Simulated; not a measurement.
# LuS2Tl, RPBE: a self-consistent calculation at fixed positions

Program: an electronic-structure code (development build), plane waves with its own PAW datasets. The cell is a known structure type with other elements put in, at an estimated volume. It was generated, and needn't be a real material.

## Input

Lengths are in Å, energies in eV and positions fractional. Keys for the starting density, mixing and convergence are left out.

```yaml
crystal:
  lattice:
    - [1.964875, 3.403256, 0.0]
    - [-1.964875, 3.403256, 0.0]
    - [0.0, -2.268838, 7.420986]
  atoms:
    - { symbol: Lu, position: [0.0, 0.0, 0.0] }
    - { symbol: S, position: [0.27, 0.27, 0.81] }
    - { symbol: S, position: [0.73, 0.73, 0.19] }
    - { symbol: Tl, position: [0.5, 0.5, 0.5] }
kpoints:
  mp_grid: { grid: [5, 5, 3], shift: [0.5, 0.5, 0.5] }
magnetization:
  spin_polarized: false
scf:
  occupations: { method: fermi_dirac }
  lower_state_search: "off"
hamiltonian:
  pseudopotentials: { kind: paw }
  xc: rpbe
basis:
  ecutwfc: 420
```

## Result

- Free energy: -28020.6656 eV per cell, -7005.1664 eV per atom (its zero depends on the PAW datasets)
- Energy extrapolated to zero smearing: -28020.6656 eV per cell
- Valence electrons: 50
- k-points at the start of the run: 24
- Spin: not polarised

Electrons near each atom are the smooth valence density's integral over a sphere (radii in Å: Lu 1.40, S 1.32, Tl 1.40). The spheres may overlap, only waves up to 11 Å⁻¹ are summed, and the values aren't ionic charges.

| Atom | Electrons |
|---|---|
| Lu 1 | 22.89 |
| S 2 | 5.43 |
| S 3 | 5.43 |
| Tl 4 | 11.16 |

Long-wave Fourier components of the smooth valence density, as its integral over the cell times exp(-iG·r), in electrons:

| h k l | d, Å | Re | Im |
|---|---|---|---|
| 0 0 1 | 7.421 | 15.5 | 0.00 |
| 0 0 2 | 3.711 | 22.2 | 0.00 |
| 0 1 0 | 3.364 | 9.65 | 0.00 |
| 1 0 0 | 3.364 | 9.65 | 0.00 |
| 1 1 -1 | 3.364 | 9.65 | 0.00 |
| 0 1 -1 | 3.255 | 19.5 | 0.00 |
| 1 0 -1 | 3.255 | 19.5 | 0.00 |
| 1 1 0 | 3.255 | 19.5 | 0.00 |
| 1 0 1 | 2.904 | 28.0 | 0.00 |
| 0 1 1 | 2.904 | 28.0 | 0.00 |
| 1 1 -2 | 2.904 | 28.0 | 0.00 |
| 0 1 -2 | 2.704 | 7.36 | 0.00 |
| 1 0 -2 | 2.704 | 7.36 | 0.00 |
| 1 1 1 | 2.704 | 7.36 | 0.00 |

This state isn't known to be the ground state.
